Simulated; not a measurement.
# F2O2KAm, PBE: a self-consistent calculation at fixed positions

Program: an electronic-structure code (development build), plane waves with its own PAW datasets. The cell matches entry 4124620 of the Crystallography Open Database, at 1.013 times its volume per atom.

## Input

Lengths are in Å, energies in eV and positions fractional. Keys for the starting density, mixing and convergence are left out.

```yaml
crystal:
  lattice:
    - [1.31795, -4.026309, 0.0]
    - [0.0, 2.228858, -3.602827]
    - [5.491188, 4.026309, 0.0]
  atoms:
    - { symbol: F, position: [0.356, 0.644, 0.068] }
    - { symbol: F, position: [0.644, 0.356, 0.932] }
    - { symbol: O, position: [0.102, 0.898, 0.306] }
    - { symbol: O, position: [0.898, 0.102, 0.694] }
    - { symbol: K, position: [0.5, 0.5, 0.5] }
    - { symbol: Am, position: [0.0, 0.0, 0.0] }
kpoints:
  mp_grid: { grid: [5, 5, 3], shift: [0.5, 0.5, 0.5] }
magnetization:
  spin_polarized: false
scf:
  occupations: { method: fermi_dirac }
  lower_state_search: "off"
hamiltonian:
  pseudopotentials: { kind: paw }
  xc: pbe
basis:
  ecutwfc: 420
```

## Result

- Free energy: -19908.0158 eV per cell, -3318.0026 eV per atom (its zero depends on the PAW datasets)
- Energy extrapolated to zero smearing: -19907.7990 eV per cell
- Valence electrons: 52
- k-points at the start of the run: 24
- Spin: not polarised

Electrons near each atom are the smooth valence density's integral over a sphere (radii in Å: F 0.96, O 0.95, K 1.40, Am 1.40). The spheres may overlap, only waves up to 11 Å⁻¹ are summed, and the values aren't ionic charges.

| Atom | Electrons |
|---|---|
| F 1 | 6.70 |
| F 2 | 6.70 |
| O 3 | 5.62 |
| O 4 | 5.62 |
| K 5 | 7.87 |
| Am 6 | 14.74 |

Long-wave Fourier components of the smooth valence density, as the integral over the cell of the density times exp(-iG·r), in electrons:

| h k l | d, Å | Re | Im |
|---|---|---|---|
| 0 0 1 | 6.355 | 14.6 | 0.00 |
| 0 1 0 | 3.603 | 4.88 | 0.00 |
| 1 0 0 | 3.603 | 4.88 | 0.00 |
| 1 -1 -1 | 3.603 | 4.88 | 0.00 |
| 1 0 -1 | 3.424 | 15.4 | 0.00 |
| 0 1 1 | 3.424 | 15.4 | 0.00 |
| 1 -1 0 | 3.424 | 15.4 | 0.00 |
| 0 0 2 | 3.177 | 14.6 | 0.00 |
| 0 1 -1 | 2.907 | -3.79 | 0.00 |
| 1 0 1 | 2.907 | -3.79 | 0.00 |
| 1 -1 -2 | 2.907 | -3.79 | 0.00 |
| 1 0 -2 | 2.644 | -3.37 | 0.00 |
| 1 -1 1 | 2.644 | -3.37 | 0.00 |
| 0 1 2 | 2.644 | -3.37 | 0.00 |

This state isn't known to be the ground state.
